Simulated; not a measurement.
# Sc2SiSm2, PBE: a self-consistent calculation at fixed positions

Program: an electronic-structure code (development build), plane waves with its own PAW datasets. The cell is a crystal's, with a point defect. It was generated, and needn't be a real material.

## Input

Lengths are in Å, energies in eV and positions fractional. Keys for the starting density, mixing and convergence are left out.

```yaml
crystal:
  lattice:
    - [0.006183, 4.302929, -0.001926]
    - [4.3198, 0.006183, 0.004961]
    - [2.153921, 2.158078, -7.875118]
  atoms:
    - { symbol: Sc, position: [0.572927, 0.020074, 0.991486] }
    - { symbol: Sc, position: [0.024674, 0.531064, 0.945545] }
    - { symbol: Si, position: [0.801067, 0.89861, 0.237622] }
    - { symbol: Sm, position: [0.333302, 0.317189, 0.322765] }
    - { symbol: Sm, position: [0.730712, 0.636651, 0.623972] }
kpoints:
  mp_grid: { grid: [4, 4, 3], shift: [0.5, 0.5, 0.0] }
magnetization:
  spin_polarized: false
scf:
  occupations: { method: fermi_dirac }
  lower_state_search: "off"
hamiltonian:
  pseudopotentials: { kind: paw }
  xc: pbe
basis:
  ecutwfc: 420
```

## Result

- Free energy: -21387.3360 eV per cell, -4277.4672 eV per atom (its zero depends on the PAW datasets)
- Energy extrapolated to zero smearing: -21386.4650 eV per cell
- Valence electrons: 58
- k-points at the start of the run: 24
- Spin: not polarised

Electrons near each atom are the smooth valence density's integral over a sphere (radii in Å: Sc 1.40, Si 1.40, Sm 1.40). The spheres may overlap, only waves up to 11 Å⁻¹ are summed, and the values aren't ionic charges.

| Atom | Electrons |
|---|---|
| Sc 1 | 9.64 |
| Sc 2 | 9.49 |
| Si 3 | 3.34 |
| Sm 4 | 13.70 |
| Sm 5 | 13.67 |

Long-wave Fourier components of the smooth valence density, as its integral over the cell times exp(-iG·r), in electrons:

| h k l | d, Å | Re | Im |
|---|---|---|---|
| 0 0 1 | 7.877 | 3.12 | -2.34 |
| 0 1 0 | 4.168 | -10.0 | 0.06 |
| 0 1 1 | 4.163 | -6.41 | -5.95 |
| 1 0 1 | 4.152 | -10.4 | 4.69 |
| 1 0 0 | 4.150 | -5.62 | 5.82 |
| 0 0 2 | 3.938 | 5.03 | 3.16 |
| 0 1 -1 | 3.340 | 19.0 | 3.03 |
| 0 1 2 | 3.332 | 16.0 | 4.20 |
| 1 0 2 | 3.330 | 18.0 | 6.99 |
| 1 0 -1 | 3.327 | 15.4 | -5.91 |
| 1 1 1 | 3.053 | 6.82 | 5.66 |
| 1 -1 0 | 3.044 | 4.68 | -3.28 |
| 1 1 0 | 2.848 | -21.3 | 6.67 |
| 1 1 2 | 2.846 | -19.0 | -2.28 |

This state isn't known to be the ground state.
